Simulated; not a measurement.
# Se4TiZr, r2SCANh: a self-consistent calculation at fixed positions

Program: an electronic-structure code (development build), plane waves with its own PAW datasets. The cell matches entry 1523424 of the Crystallography Open Database, at 1.050 times its volume per atom.

## Input

Lengths are in Å, energies in eV and positions fractional. Keys for the starting density, mixing and convergence are left out.

```yaml
crystal:
  lattice:
    - [6.198984, 0.0, 0.0]
    - [0.0, 3.728536, 0.0]
    - [0.0, 0.0, 6.300606]
  atoms:
    - { symbol: Se, position: [0.25, 0.0, 0.33] }
    - { symbol: Se, position: [0.75, 0.0, 0.67] }
    - { symbol: Ti, position: [0.0, 0.0, 0.0], spin: 1.0 }
    - { symbol: Se, position: [0.25, 0.5, 0.83] }
    - { symbol: Se, position: [0.75, 0.5, 0.17] }
    - { symbol: Zr, position: [0.0, 0.5, 0.5] }
kpoints:
  mp_grid: { grid: [2, 3, 2], shift: [0, 0, 0] }
magnetization:
  spin_polarized: true
scf:
  occupations: { method: gaussian, width: 0.1031 }
hamiltonian:
  pseudopotentials: { kind: paw }
  xc: r2scanh
basis:
  ecutwfc: 500
```

## Result

The hybrid ran on the mesh above. Its free energy and density were then corrected to a 3×5×3 mesh, by adding the change that an r2SCAN run showed between the two meshes.

- Free energy: -28618.3189 eV per cell, -4769.7198 eV per atom (its zero depends on the PAW datasets)
- Valence electrons: 88
- k-points at the start of the run: 8
- Spin: collinear, with every site's spin moment under 0.01 μB

Electrons near each atom are the smooth valence density's integral over a sphere (radii in Å: Se 1.40, Ti 1.40, Zr 1.40). The spheres may overlap, only waves up to 11 Å⁻¹ are summed, and the values aren't ionic charges.

| Atom | Electrons |
|---|---|
| Se 1 | 15.19 |
| Se 2 | 15.19 |
| Ti 3 | 10.66 |
| Se 4 | 15.14 |
| Se 5 | 15.14 |
| Zr 6 | 10.02 |

Long-wave Fourier components of the smooth valence density, as its integral over the cell times exp(-iG·r), in electrons:

| h k l | d, Å | Re | Im |
|---|---|---|---|
| 0 0 1 | 6.301 | 0.52 | 0.00 |
| 1 0 0 | 6.199 | 20.0 | 0.00 |
| 1 0 1 | 4.419 | 0.81 | 0.00 |
| 1 0 -1 | 4.419 | 0.87 | 0.00 |
| 0 1 0 | 3.728 | 1.06 | 0.00 |
| 0 1 1 | 3.209 | -8.18 | 0.00 |
| 0 1 -1 | 3.209 | -8.18 | 0.00 |
| 1 1 0 | 3.195 | 1.26 | 0.00 |
| 1 -1 0 | 3.195 | 1.26 | 0.00 |
| 0 0 2 | 3.150 | -10.6 | 0.00 |
| 2 0 0 | 3.099 | -31.2 | 0.00 |
| 1 1 1 | 2.850 | -24.8 | 0.00 |
| 1 1 -1 | 2.850 | 49.2 | 0.00 |
| 1 -1 1 | 2.850 | -24.8 | 0.00 |

This state isn't known to be the ground state.
